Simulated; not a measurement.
# O3Cu2Sr, r2SCAN +U with spin-orbit coupling: a self-consistent calculation at fixed positions

Program: an electronic-structure code (development build), plane waves with its own PAW datasets. The cell is strained, with displaced atoms. It was generated, and needn't be a real material.

## Input

Lengths are in Å, energies in eV and positions fractional. Keys for the starting density, mixing and convergence are left out.

```yaml
crystal:
  lattice:
    - [3.746715, 0.015164, 0.002389]
    - [1.851057, -5.775193, -0.100635]
    - [-0.002122, -0.061515, -3.578509]
  atoms:
    - { symbol: O, position: [0.492137, 0.99945, 0.008896] }
    - { symbol: Cu, position: [0.337621, 0.329423, 0.004175], spin: 1, spin_axis: [0.99999, 0.00405, 0.00064] }
    - { symbol: Cu, position: [0.673766, 0.668972, 0.994328], spin: 1, spin_axis: [0.99999, 0.00405, 0.00064] }
    - { symbol: O, position: [0.163054, 0.664203, 4.4e-05] }
    - { symbol: O, position: [0.824948, 0.339212, 0.00946] }
    - { symbol: Sr, position: [0.004391, 0.999352, 0.493583] }
kpoints:
  mp_grid: { grid: [5, 3, 5], shift: [0.0, 0.0, 0.0] }
magnetization:
  noncollinear: true
  spin_orbit: true
scf:
  occupations: { method: fermi_dirac, width: 0.0107 }
hamiltonian:
  pseudopotentials: { kind: paw_fr }
  xc: r2scan
  hubbard:
    projectors: all-electron-ortho-atomic
    sites: [{ species: Cu, l: d, u_eff: 1.09 }]
basis:
  ecutwfc: 500
```

## Result

- Free energy: -18516.0822 eV per cell, -3086.0137 eV per atom (its zero depends on the PAW datasets)
- Energy extrapolated to zero smearing: -18516.0820 eV per cell
- Valence electrons: 66
- k-points at the start of the run: 75
- Spin: spinor wavefunctions
- Total spin moment of the cell: about (1.2, 0.0, 0.0) μB

Electrons near each atom are the smooth valence density's integral over a sphere (radii in Å: O 0.95, Cu 1.40, Sr 1.40). The spheres may overlap, only waves up to 11 Å⁻¹ are summed, and the values aren't ionic charges. The spin moments are the program's own, under a smooth weight round each atom that overlaps its neighbours', so an atom can show some of a neighbour's spin and they needn't add up to the total.

| Atom | Electrons | Spin moment (x, y, z), μB |
|---|---|---|
| O 1 | 5.75 | 0.10, 0.00, 0.00 |
| Cu 2 | 19.43 | 0.44, 0.00, 0.00 |
| Cu 3 | 19.48 | 0.43, 0.00, 0.00 |
| O 4 | 5.75 | 0.22, 0.00, 0.00 |
| O 5 | 5.75 | 0.23, 0.00, 0.00 |
| Sr 6 | 8.11 | 0.00, 0.00, 0.00 |

Eigenvalues of the Hubbard occupation matrices (spin and orbital together):

- Cu 2 3d: 0.55 0.92 0.96 0.97 0.99 1.00 1.00 1.00 1.00 1.00
- Cu 3 3d: 0.55 0.91 0.96 0.97 0.99 1.00 1.00 1.00 1.00 1.00

Long-wave Fourier components of the smooth valence density, as its integral over the cell times exp(-iG·r), in electrons:

| h k l | d, Å | Re | Im |
|---|---|---|---|
| 0 1 0 | 5.780 | -9.28 | 0.03 |
| 0 0 1 | 3.577 | 40.3 | -0.66 |
| 1 0 0 | 3.572 | -9.73 | 0.32 |
| 1 1 0 | 3.556 | -10.7 | 0.24 |
| 0 1 1 | 3.090 | -20.1 | -0.40 |
| 0 1 -1 | 2.995 | -17.7 | 0.35 |
| 0 2 0 | 2.890 | -10.2 | 0.00 |
| 1 -1 0 | 2.697 | 18.9 | -1.86 |
| 1 2 0 | 2.676 | 18.8 | -1.16 |
| 1 0 -1 | 2.543 | -16.4 | 0.57 |
| 1 1 1 | 2.534 | -17.3 | 0.29 |
| 1 0 1 | 2.513 | -17.3 | 0.43 |
| 1 1 -1 | 2.510 | -18.1 | 0.55 |
| 0 2 1 | 2.287 | -15.3 | -0.36 |

This state isn't known to be the ground state.
